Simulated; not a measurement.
# Fe2Ga4Ag2, a composed functional: a self-consistent calculation at fixed positions

Program: an electronic-structure code (development build), plane waves with its own PAW datasets. The cell is a known structure type with other elements put in, at an estimated volume. It was generated, and needn't be a real material.

## Input

Lengths are in Å, energies in eV and positions fractional. Keys for the starting density, mixing and convergence are left out.

```yaml
crystal:
  lattice:
    - [1.715204, 2.970818, 0.0]
    - [-1.715204, 2.970818, 0.0]
    - [0.0, 0.0, 13.99141]
  atoms:
    - { symbol: Fe, position: [0.0, 0.0, 0.0] }
    - { symbol: Fe, position: [0.0, 0.0, 0.5] }
    - { symbol: Ga, position: [0.3333, 0.3334, 0.0833] }
    - { symbol: Ga, position: [0.6666, 0.6667, 0.5833] }
    - { symbol: Ga, position: [0.3333, 0.3334, 0.4167] }
    - { symbol: Ga, position: [0.6667, 0.6667, 0.9167] }
    - { symbol: Ag, position: [0.3333, 0.3334, 0.25] }
    - { symbol: Ag, position: [0.6666, 0.6667, 0.75] }
kpoints:
  mp_grid: { grid: [4, 4, 1], shift: [0, 0, 0] }
magnetization:
  spin_polarized: false
scf:
  occupations: { method: fermi_dirac, width: 0.0123 }
hamiltonian:
  pseudopotentials: { kind: paw }
  xc: { exchange: pbesol, correlation: pbesol, exx: { coeff: 0.076 } }
basis:
  ecutwfc: 420
```

## Result

The hybrid ran on the mesh above. Its free energy and density were then corrected to a 6×6×2 mesh, by adding the change that a PBEsol run showed between the two meshes.

- Free energy: -38940.7858 eV per cell, -4867.5982 eV per atom (its zero depends on the PAW datasets)
- Valence electrons: 122
- k-points at the start of the run: 10
- Spin: not polarised

Electrons near each atom are the smooth valence density's integral over a sphere (radii in Å: Fe 1.40, Ga 1.40, Ag 1.40). The spheres may overlap, only waves up to 11 Å⁻¹ are summed, and the values aren't ionic charges.

| Atom | Electrons |
|---|---|
| Fe 1 | 16.16 |
| Fe 2 | 16.16 |
| Ga 3 | 12.40 |
| Ga 4 | 12.39 |
| Ga 5 | 12.39 |
| Ga 6 | 12.40 |
| Ag 7 | 18.07 |
| Ag 8 | 18.07 |

Long-wave Fourier components of the smooth valence density, as its integral over the cell times exp(-iG·r), in electrons:

| h k l | d, Å | Re | Im |
|---|---|---|---|
| 0 0 2 | 6.996 | 18.9 | 0.00 |
| 0 0 4 | 3.498 | 33.1 | 0.00 |
| 0 1 0 | 2.971 | -7.59 | 0.01 |
| 1 0 0 | 2.971 | -7.57 | -0.01 |
| 1 1 0 | 2.971 | -7.56 | 0.00 |
| 0 1 1 | 2.906 | -36.7 | 0.01 |
| 0 1 -1 | 2.906 | 36.7 | -0.01 |
| 1 0 1 | 2.906 | -36.7 | -0.01 |
| 1 0 -1 | 2.906 | 36.7 | 0.01 |
| 1 1 1 | 2.906 | 36.7 | 0.00 |
| 1 1 -1 | 2.906 | -36.7 | 0.00 |
| 0 1 2 | 2.735 | 24.8 | 0.00 |
| 0 1 -2 | 2.735 | 24.8 | 0.00 |
| 1 0 2 | 2.735 | 24.8 | 0.01 |

This state isn't known to be the ground state.
